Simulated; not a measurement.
# SnCsTlAs2S6, r2SCAN: a self-consistent calculation at fixed positions

Program: an electronic-structure code (development build), plane waves with its own PAW datasets. The cell is a crystal's, with a point defect. It was generated, and needn't be a real material.

## Input

Lengths are in Å, energies in eV and positions fractional. Keys for the starting density, mixing and convergence are left out.

```yaml
crystal:
  lattice:
    - [6.545781, 0.074554, -0.11465]
    - [-3.208325, 5.936385, 0.082705]
    - [-0.122957, 0.03143, 7.607467]
  atoms:
    - { symbol: Sn, position: [0.998709, 0.007681, 0.997435] }
    - { symbol: Cs, position: [0.358039, 0.675566, 0.384773] }
    - { symbol: Tl, position: [0.675005, 0.32097, 0.606753] }
    - { symbol: As, position: [0.329605, 0.668846, 0.935639] }
    - { symbol: As, position: [0.662949, 0.302871, 0.074582] }
    - { symbol: S, position: [0.220097, 0.341329, 0.771569] }
    - { symbol: S, position: [0.669456, 0.852974, 0.746486] }
    - { symbol: S, position: [0.123853, 0.780591, 0.79441] }
    - { symbol: S, position: [0.813372, 0.672099, 0.213439] }
    - { symbol: S, position: [0.313371, 0.151442, 0.232339] }
    - { symbol: S, position: [0.851872, 0.196122, 0.241291] }
kpoints:
  mp_grid: { grid: [3, 3, 3], shift: [0.5, 0.0, 0.0] }
magnetization:
  spin_polarized: false
scf:
  occupations: { method: fermi_dirac }
  lower_state_search: "off"
hamiltonian:
  pseudopotentials: { kind: paw }
  xc: r2scan
basis:
  ecutwfc: 500
```

## Result

- Free energy: -38352.1875 eV per cell, -3486.5625 eV per atom (its zero depends on the PAW datasets)
- Energy extrapolated to zero smearing: -38352.1871 eV per cell
- Valence electrons: 102
- k-points at the start of the run: 14
- Spin: not polarised

Electrons near each atom are the smooth valence density's integral over a sphere (radii in Å: Sn 1.40, Cs 1.40, Tl 1.40, As 1.40, S 1.32). The spheres may overlap, only waves up to 11 Å⁻¹ are summed, and the values aren't ionic charges.

| Atom | Electrons |
|---|---|
| Sn 1 | 12.11 |
| Cs 2 | 6.71 |
| Tl 3 | 11.11 |
| As 4 | 14.16 |
| As 5 | 14.14 |
| S 6 | 5.25 |
| S 7 | 5.21 |
| S 8 | 5.48 |
| S 9 | 5.25 |
| S 10 | 5.30 |
| S 11 | 5.47 |

Long-wave Fourier components of the smooth valence density, as its integral over the cell times exp(-iG·r), in electrons:

| h k l | d, Å | Re | Im |
|---|---|---|---|
| 0 0 1 | 7.604 | 27.2 | 1.57 |
| 0 1 0 | 5.972 | -3.26 | -4.96 |
| 1 0 0 | 5.793 | -5.48 | 4.22 |
| 1 -1 0 | 5.684 | -7.07 | -1.09 |
| 0 1 1 | 4.717 | -2.03 | 0.81 |
| 0 1 -1 | 4.676 | 14.8 | 5.14 |
| 1 0 -1 | 4.666 | -0.57 | -4.24 |
| 1 -1 -1 | 4.628 | 11.4 | 3.31 |
| 1 0 1 | 4.552 | 14.0 | -5.37 |
| 1 -1 1 | 4.481 | -2.71 | 1.35 |
| 0 0 2 | 3.802 | 5.88 | -4.64 |
| 1 1 0 | 3.436 | 34.8 | 2.98 |
| 1 -2 0 | 3.368 | 34.5 | -3.01 |
| 2 -1 0 | 3.271 | 33.4 | -4.70 |

This state isn't known to be the ground state.
